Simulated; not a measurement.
# Tl2Pr6, PBE: a self-consistent calculation at fixed positions

Program: an electronic-structure code (development build), plane waves with its own PAW datasets. The cell is strained, with displaced atoms. It was generated, and needn't be a real material.

## Input

Lengths are in Å, energies in eV and positions fractional. Keys for the starting density, mixing and convergence are left out.

```yaml
crystal:
  lattice:
    - [10.000322, 0.111312, -0.028732]
    - [0.055656, 4.972016, 0.036445]
    - [-0.014366, 0.036445, 4.880099]
  atoms:
    - { symbol: Tl, position: [0.00782, 0.985341, 0.998137] }
    - { symbol: Tl, position: [0.505089, 0.981694, 0.018225] }
    - { symbol: Pr, position: [0.992823, 0.503849, 0.49645] }
    - { symbol: Pr, position: [0.495314, 0.48155, 0.508232] }
    - { symbol: Pr, position: [0.246822, 0.003224, 0.486082] }
    - { symbol: Pr, position: [0.749355, 0.98545, 0.521379] }
    - { symbol: Pr, position: [0.243125, 0.518425, 0.99963] }
    - { symbol: Pr, position: [0.751239, 0.506393, 0.99241] }
kpoints:
  mp_grid: { grid: [2, 4, 4], shift: [0.0, 0.5, 0.5] }
magnetization:
  spin_polarized: false
scf:
  occupations: { method: fermi_dirac }
  lower_state_search: "off"
hamiltonian:
  pseudopotentials: { kind: paw }
  xc: pbe
basis:
  ecutwfc: 420
```

## Result

- Free energy: -64494.2327 eV per cell, -8061.7791 eV per atom (its zero depends on the PAW datasets)
- Energy extrapolated to zero smearing: -64493.0730 eV per cell
- Valence electrons: 104
- k-points at the start of the run: 16
- Spin: not polarised

Electrons near each atom are the smooth valence density's integral over a sphere (radii in Å: Tl 1.40, Pr 1.40). The spheres may overlap, only waves up to 11 Å⁻¹ are summed, and the values aren't ionic charges.

| Atom | Electrons |
|---|---|
| Tl 1 | 11.39 |
| Tl 2 | 11.38 |
| Pr 3 | 10.50 |
| Pr 4 | 10.48 |
| Pr 5 | 10.49 |
| Pr 6 | 10.50 |
| Pr 7 | 10.50 |
| Pr 8 | 10.51 |

Long-wave Fourier components of the smooth valence density, as its integral over the cell times exp(-iG·r), in electrons:

| h k l | d, Å | Re | Im |
|---|---|---|---|
| 1 0 0 | 9.998 | 0.79 | -0.01 |
| 2 0 0 | 4.999 | 1.73 | -1.38 |
| 0 1 0 | 4.971 | 1.81 | 3.39 |
| 0 0 1 | 4.880 | 1.92 | 0.13 |
| 1 1 0 | 4.491 | -0.70 | 0.64 |
| 1 -1 0 | 4.412 | 0.01 | -1.41 |
| 1 0 -1 | 4.396 | 2.58 | -0.82 |
| 1 0 1 | 4.375 | -1.88 | 0.29 |
| 2 1 0 | 3.565 | 2.78 | -2.72 |
| 0 1 1 | 3.508 | 2.66 | 1.80 |
| 2 0 -1 | 3.502 | 2.63 | -1.18 |
| 2 -1 0 | 3.486 | 2.38 | -1.64 |
| 2 0 1 | 3.481 | 2.49 | -3.74 |
| 0 1 -1 | 3.457 | 2.65 | 3.84 |

This state isn't known to be the ground state.
